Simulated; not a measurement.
# Y2Pd4Si4, a composed functional: a self-consistent calculation at fixed positions

Program: an electronic-structure code (development build), plane waves with its own PAW datasets. The cell is strained, with displaced atoms. It was generated, and needn't be a real material.

## Input

Lengths are in Å, energies in eV and positions fractional. Keys for the starting density, mixing and convergence are left out.

```yaml
crystal:
  lattice:
    - [-2.103043, 1.853501, 4.839617]
    - [4.106849, 0.02261, -0.051068]
    - [2.148262, 6.109214, -5.050641]
  atoms:
    - { symbol: "Y", position: [0.007262, 0.999953, 0.002543] }
    - { symbol: "Y", position: [0.488937, 0.003701, 0.504098] }
    - { symbol: Pd, position: [0.127628, 0.287866, 0.624327] }
    - { symbol: Pd, position: [0.617482, 0.240797, 0.118639] }
    - { symbol: Pd, position: [0.390836, 0.749002, 0.876571] }
    - { symbol: Pd, position: [0.861138, 0.750847, 0.361704] }
    - { symbol: Si, position: [0.074894, 0.386721, 0.313113] }
    - { symbol: Si, position: [0.573563, 0.353055, 0.81622] }
    - { symbol: Si, position: [0.449679, 0.659838, 0.185442] }
    - { symbol: Si, position: [0.951694, 0.616258, 0.690439] }
kpoints:
  mp_grid: { grid: [4, 5, 3], shift: [0.0, 0.5, 0.5] }
magnetization:
  spin_polarized: false
scf:
  occupations: { method: fermi_dirac }
  lower_state_search: "off"
hamiltonian:
  pseudopotentials: { kind: paw }
  xc: { exchange: r2scan, correlation: pbe }
basis:
  ecutwfc: 500
```

## Result

- Free energy: -38223.9506 eV per cell, -3822.3951 eV per atom (its zero depends on the PAW datasets)
- Energy extrapolated to zero smearing: -38223.8828 eV per cell
- Valence electrons: 110
- k-points at the start of the run: 31
- Spin: not polarised

Electrons near each atom are the smooth valence density's integral over a sphere (radii in Å: Y 1.40, Pd 1.40, Si 1.40). The spheres may overlap, only waves up to 11 Å⁻¹ are summed, and the values aren't ionic charges.

| Atom | Electrons |
|---|---|
| Y 1 | 8.88 |
| Y 2 | 8.87 |
| Pd 3 | 17.84 |
| Pd 4 | 17.89 |
| Pd 5 | 17.88 |
| Pd 6 | 17.85 |
| Si 7 | 3.89 |
| Si 8 | 4.03 |
| Si 9 | 4.30 |
| Si 10 | 4.00 |

Long-wave Fourier components of the smooth valence density, as its integral over the cell times exp(-iG·r), in electrons:

| h k l | d, Å | Re | Im |
|---|---|---|---|
| 0 0 1 | 7.500 | 1.71 | -0.52 |
| 1 0 0 | 4.901 | -2.64 | 0.35 |
| 1 0 -1 | 4.861 | -44.5 | 2.03 |
| 1 -1 -1 | 3.816 | 11.2 | 1.11 |
| 0 0 2 | 3.750 | 7.22 | -0.61 |
| 0 1 0 | 3.749 | 5.88 | 0.36 |
| 1 0 1 | 3.615 | 7.68 | 0.52 |
| 0 1 1 | 3.571 | 4.32 | -2.34 |
| 1 -1 0 | 3.570 | -1.27 | 2.99 |
| 1 0 -2 | 3.568 | -0.08 | -0.79 |
| 1 -1 -2 | 3.254 | -2.13 | -3.93 |
| 0 1 -1 | 3.172 | 1.38 | 3.10 |
| 0 1 2 | 2.871 | -30.9 | -1.35 |
| 1 -1 1 | 2.842 | -30.9 | -3.76 |

This state isn't known to be the ground state.
